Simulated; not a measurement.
# In2O6B2, r2SCANh: a self-consistent calculation at fixed positions

Program: an electronic-structure code (development build), plane waves with its own PAW datasets. The cell is strained, with displaced atoms. It was generated, and needn't be a real material.

## Input

Lengths are in Å, energies in eV and positions fractional. Keys for the starting density, mixing and convergence are left out.

```yaml
crystal:
  lattice:
    - [2.640382, 4.215063, 0.011134]
    - [-2.369175, 4.058481, 0.01757]
    - [-2.466446, 1.318317, 5.172649]
  atoms:
    - { symbol: In, position: [0.999547, 0.984254, 0.00982] }
    - { symbol: In, position: [0.490352, 0.990544, 0.52573] }
    - { symbol: O, position: [0.951703, 0.791544, 0.738964] }
    - { symbol: O, position: [0.247024, 0.218192, 0.749663] }
    - { symbol: O, position: [0.524934, 0.506252, 0.754859] }
    - { symbol: O, position: [0.016945, 0.249565, 0.230338] }
    - { symbol: O, position: [0.752386, 0.802938, 0.248671] }
    - { symbol: O, position: [0.45627, 0.476957, 0.2605] }
    - { symbol: B, position: [0.248926, 0.506674, 0.737609] }
    - { symbol: B, position: [0.768613, 0.48838, 0.241543] }
kpoints:
  mp_grid: { grid: [3, 3, 2], shift: [0, 0, 0] }
magnetization:
  spin_polarized: false
scf:
  occupations: { method: fermi_dirac }
hamiltonian:
  pseudopotentials: { kind: paw }
  xc: r2scanh
basis:
  ecutwfc: 500
```

## Result

The hybrid ran on the mesh above. Its free energy and density were then corrected to a 4×5×4 mesh, by adding the change that an r2SCAN run showed between the two meshes.

- Free energy: -14952.9543 eV per cell, -1495.2954 eV per atom (its zero depends on the PAW datasets)
- Valence electrons: 68
- k-points at the start of the run: 10
- Spin: not polarised

Electrons near each atom are the smooth valence density's integral over a sphere (radii in Å: In 1.40, O 0.95, B 1.15). The spheres may overlap, only waves up to 11 Å⁻¹ are summed, and the values aren't ionic charges.

| Atom | Electrons |
|---|---|
| In 1 | 11.46 |
| In 2 | 11.61 |
| O 3 | 5.86 |
| O 4 | 5.97 |
| O 5 | 5.94 |
| O 6 | 6.03 |
| O 7 | 5.85 |
| O 8 | 5.78 |
| B 9 | 5.18 |
| B 10 | 4.93 |

Long-wave Fourier components of the smooth valence density, as the integral over the cell of the density times exp(-iG·r), in electrons:

| h k l | d, Å | Re | Im |
|---|---|---|---|
| 0 0 1 | 5.165 | 0.20 | 1.02 |
| 1 0 0 | 4.239 | 0.38 | -0.12 |
| 0 1 1 | 4.026 | -1.12 | 1.00 |
| 1 1 0 | 3.984 | -0.89 | 1.68 |
| 1 0 -1 | 3.828 | 8.86 | 3.14 |
| 0 1 0 | 3.657 | 8.19 | 0.43 |
| 1 1 1 | 3.655 | 9.94 | -0.72 |
| 1 0 1 | 2.910 | 22.3 | -1.46 |
| 0 1 2 | 2.844 | 20.9 | -2.10 |
| 1 1 -1 | 2.816 | 19.2 | 1.57 |
| 0 0 2 | 2.582 | -13.3 | -4.03 |
| 1 0 -2 | 2.533 | 0.07 | 0.36 |
| 1 -1 -1 | 2.501 | 3.73 | -0.67 |
| 1 1 2 | 2.487 | 0.31 | 0.70 |

This state isn't known to be the ground state.
